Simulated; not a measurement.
# Si8Li4Ca4, PBE: a self-consistent calculation at fixed positions

Program: an electronic-structure code (development build), plane waves with its own PAW datasets. The cell is disordered. It was generated, and needn't be a real material.

## Input

Lengths are in Å, energies in eV and positions fractional. Keys for the starting density, mixing and convergence are left out.

```yaml
crystal:
  lattice:
    - [7.209999, -0.712438, 2.014535]
    - [-1.132705, 6.523347, 0.682416]
    - [-0.371278, 1.00818, 7.477436]
  atoms:
    - { symbol: Si, position: [0.32077, 0.055059, 0.468418] }
    - { symbol: Si, position: [0.005361, 0.991165, 0.394436] }
    - { symbol: Si, position: [0.876018, 0.610074, 0.389383] }
    - { symbol: Si, position: [0.111691, 0.629703, 0.673217] }
    - { symbol: Li, position: [0.514419, 0.483034, 0.405941] }
    - { symbol: Li, position: [0.361947, 0.952144, 0.063641] }
    - { symbol: Li, position: [0.126763, 0.331716, 0.50237] }
    - { symbol: Li, position: [0.426528, 0.822745, 0.738118] }
    - { symbol: Si, position: [0.328699, 0.221416, 0.747539] }
    - { symbol: Si, position: [0.792292, 0.707277, 0.693608] }
    - { symbol: Si, position: [0.677635, 0.162018, 0.380559] }
    - { symbol: Si, position: [0.647487, 0.890897, 0.199111] }
    - { symbol: Ca, position: [0.46715, 0.438473, 0.024797] }
    - { symbol: Ca, position: [0.982147, 0.812613, 0.976853] }
    - { symbol: Ca, position: [0.719511, 0.219758, 0.744784] }
    - { symbol: Ca, position: [0.00354, 0.298076, 0.043356] }
kpoints:
  mp_grid: { grid: [3, 3, 3], shift: [0.0, 0.0, 0.0] }
magnetization:
  spin_polarized: false
scf:
  occupations: { method: fermi_dirac }
  lower_state_search: "off"
hamiltonian:
  pseudopotentials: { kind: paw }
  xc: pbe
basis:
  ecutwfc: 420
```

## Result

- Free energy: -13172.0912 eV per cell, -823.2557 eV per atom (its zero depends on the PAW datasets)
- Energy extrapolated to zero smearing: -13171.9597 eV per cell
- Valence electrons: 84
- k-points at the start of the run: 14
- Spin: not polarised

Electrons near each atom are the smooth valence density's integral over a sphere (radii in Å: Si 1.40, Li 1.40, Ca 1.40). The spheres may overlap, only waves up to 11 Å⁻¹ are summed, and the values aren't ionic charges.

| Atom | Electrons |
|---|---|
| Si 1 | 3.20 |
| Si 2 | 3.22 |
| Si 3 | 3.14 |
| Si 4 | 3.11 |
| Li 5 | 2.80 |
| Li 6 | 2.65 |
| Li 7 | 2.77 |
| Li 8 | 2.70 |
| Si 9 | 3.16 |
| Si 10 | 3.26 |
| Si 11 | 3.17 |
| Si 12 | 3.08 |
| Ca 13 | 8.43 |
| Ca 14 | 8.53 |
| Ca 15 | 8.51 |
| Ca 16 | 8.53 |

Long-wave Fourier components of the smooth valence density, as its integral over the cell times exp(-iG·r), in electrons:

| h k l | d, Å | Re | Im |
|---|---|---|---|
| 0 0 1 | 7.048 | 10.5 | 5.69 |
| 1 0 0 | 7.037 | 4.81 | 5.59 |
| 0 1 0 | 6.178 | -0.51 | -8.56 |
| 1 0 1 | 5.851 | 2.11 | -1.99 |
| 0 1 1 | 5.550 | -1.65 | -0.54 |
| 1 -1 0 | 5.510 | 1.97 | -4.88 |
| 1 -1 -1 | 4.458 | 1.75 | 9.05 |
| 1 0 -1 | 4.409 | 5.57 | -0.57 |
| 1 1 1 | 4.264 | 0.91 | 5.31 |
| 1 -1 1 | 4.233 | 8.73 | -6.42 |
| 1 1 0 | 4.087 | 4.68 | 5.20 |
| 0 1 -1 | 4.076 | -4.18 | -0.13 |
| 1 0 2 | 3.570 | 6.22 | -8.85 |
| 2 0 1 | 3.565 | 16.5 | -2.82 |

This state isn't known to be the ground state.
